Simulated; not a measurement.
# Cu2Cr2S4, PBE: a self-consistent calculation at fixed positions

Program: an electronic-structure code (development build), plane waves with its own PAW datasets. The cell is strained, with displaced atoms. It was generated, and needn't be a real material.

## Input

Lengths are in Å, energies in eV and positions fractional. Keys for the starting density, mixing and convergence are left out.

```yaml
crystal:
  lattice:
    - [5.213862, 2.968379, -0.001575]
    - [-1.777243, 3.036431, -0.009562]
    - [0.026794, -2.028582, 6.09955]
  atoms:
    - { symbol: Cu, position: [0.058379, 0.260328, 0.449566] }
    - { symbol: Cu, position: [0.586498, 0.722792, 0.427293] }
    - { symbol: Cr, position: [0.991039, 0.003736, 0.001041] }
    - { symbol: Cr, position: [0.491458, 0.521234, 0.021875] }
    - { symbol: S, position: [0.15373, 0.390916, 0.787534] }
    - { symbol: S, position: [0.63311, 0.899982, 0.796916] }
    - { symbol: S, position: [0.365884, 0.11815, 0.234786] }
    - { symbol: S, position: [0.876751, 0.633948, 0.232872] }
kpoints:
  mp_grid: { grid: [3, 5, 3], shift: [0.5, 0.5, 0.5] }
magnetization:
  spin_polarized: false
scf:
  occupations: { method: fermi_dirac }
  lower_state_search: "off"
hamiltonian:
  pseudopotentials: { kind: paw }
  xc: pbe
basis:
  ecutwfc: 420
```

## Result

- Free energy: -23616.1594 eV per cell, -2952.0199 eV per atom (its zero depends on the PAW datasets)
- Energy extrapolated to zero smearing: -23615.9744 eV per cell
- Valence electrons: 90
- k-points at the start of the run: 23
- Spin: not polarised

Electrons near each atom are the smooth valence density's integral over a sphere (radii in Å: Cu 1.40, Cr 1.40, S 1.32). The spheres may overlap, only waves up to 11 Å⁻¹ are summed, and the values aren't ionic charges.

| Atom | Electrons |
|---|---|
| Cu 1 | 18.84 |
| Cu 2 | 18.78 |
| Cr 3 | 13.42 |
| Cr 4 | 13.59 |
| S 5 | 5.55 |
| S 6 | 5.43 |
| S 7 | 5.53 |
| S 8 | 5.57 |

Long-wave Fourier components of the smooth valence density, as the integral over the cell of the density times exp(-iG·r), in electrons:

| h k l | d, Å | Re | Im |
|---|---|---|---|
| 0 0 1 | 6.094 | -4.16 | -15.3 |
| 1 0 0 | 5.920 | 1.09 | 2.19 |
| 1 0 -1 | 4.640 | -4.15 | -4.31 |
| 1 0 1 | 3.938 | -0.06 | 0.49 |
| 0 1 -1 | 3.385 | 1.15 | -0.41 |
| 0 1 0 | 3.375 | -3.18 | 1.00 |
| 0 0 2 | 3.047 | 29.3 | 19.2 |
| 1 -1 0 | 3.007 | 32.5 | 27.4 |
| 1 1 -1 | 2.981 | 38.7 | 21.3 |
| 2 0 0 | 2.960 | 34.5 | -20.2 |
| 1 0 -2 | 2.908 | 6.69 | 0.59 |
| 1 -1 1 | 2.898 | 5.22 | -26.4 |
| 1 1 0 | 2.862 | -2.44 | -25.5 |
| 2 0 -1 | 2.851 | 0.89 | 29.9 |

This state isn't known to be the ground state. Spin polarisation was switched off, and a magnetic state may lie much lower.
